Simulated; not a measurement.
# Ca2Cl2F2, PBE: a self-consistent calculation at fixed positions

Program: an electronic-structure code (development build), plane waves with its own PAW datasets. The cell is strained, with displaced atoms. It was generated, and needn't be a real material.

## Input

Lengths are in Å, energies in eV and positions fractional. Keys for the starting density, mixing and convergence are left out.

```yaml
crystal:
  lattice:
    - [3.797418, 0.072844, -0.042539]
    - [0.072844, 3.846297, 0.01442]
    - [-0.074482, 0.025248, 6.728687]
  atoms:
    - { symbol: Ca, position: [0.192683, 0.287634, 0.193047] }
    - { symbol: Ca, position: [0.745286, 0.695024, 0.778852] }
    - { symbol: Cl, position: [0.249183, 0.226034, 0.635] }
    - { symbol: Cl, position: [0.712678, 0.754816, 0.359226] }
    - { symbol: F, position: [0.760191, 0.243151, 0.99748] }
    - { symbol: F, position: [0.226234, 0.773026, 0.998587] }
kpoints:
  mp_grid: { grid: [5, 5, 3], shift: [0.0, 0.5, 0.0] }
magnetization:
  spin_polarized: false
scf:
  occupations: { method: fermi_dirac }
  lower_state_search: "off"
hamiltonian:
  pseudopotentials: { kind: paw }
  xc: pbe
basis:
  ecutwfc: 420
```

## Result

- Free energy: -7422.3736 eV per cell, -1237.0623 eV per atom (its zero depends on the PAW datasets)
- Energy extrapolated to zero smearing: -7422.3736 eV per cell
- Valence electrons: 48
- k-points at the start of the run: 38
- Spin: not polarised

Electrons near each atom are the smooth valence density's integral over a sphere (radii in Å: Ca 1.40, Cl 1.28, F 0.96). The spheres may overlap, only waves up to 11 Å⁻¹ are summed, and the values aren't ionic charges.

| Atom | Electrons |
|---|---|
| Ca 1 | 8.57 |
| Ca 2 | 8.46 |
| Cl 3 | 6.30 |
| Cl 4 | 6.30 |
| F 5 | 6.76 |
| F 6 | 6.74 |

Long-wave Fourier components of the smooth valence density, as its integral over the cell times exp(-iG·r), in electrons:

| h k l | d, Å | Re | Im |
|---|---|---|---|
| 0 0 1 | 6.727 | 10.0 | 0.40 |
| 0 1 0 | 3.844 | -1.88 | -0.21 |
| 1 0 0 | 3.795 | 2.40 | 0.34 |
| 0 0 2 | 3.364 | 0.00 | -1.61 |
| 0 1 1 | 3.349 | -5.22 | -1.34 |
| 1 0 -1 | 3.337 | 7.80 | 0.76 |
| 0 1 -1 | 3.326 | 4.70 | -0.71 |
| 1 0 1 | 3.274 | -2.70 | -2.09 |
| 1 1 0 | 2.754 | -5.66 | -3.77 |
| 1 -1 0 | 2.650 | 4.62 | 0.67 |
| 1 1 -1 | 2.558 | 9.91 | -0.24 |
| 1 0 -2 | 2.546 | 10.0 | 0.55 |
| 0 1 2 | 2.542 | -6.63 | -1.06 |
| 1 1 1 | 2.539 | 12.0 | 0.23 |

This state isn't known to be the ground state.
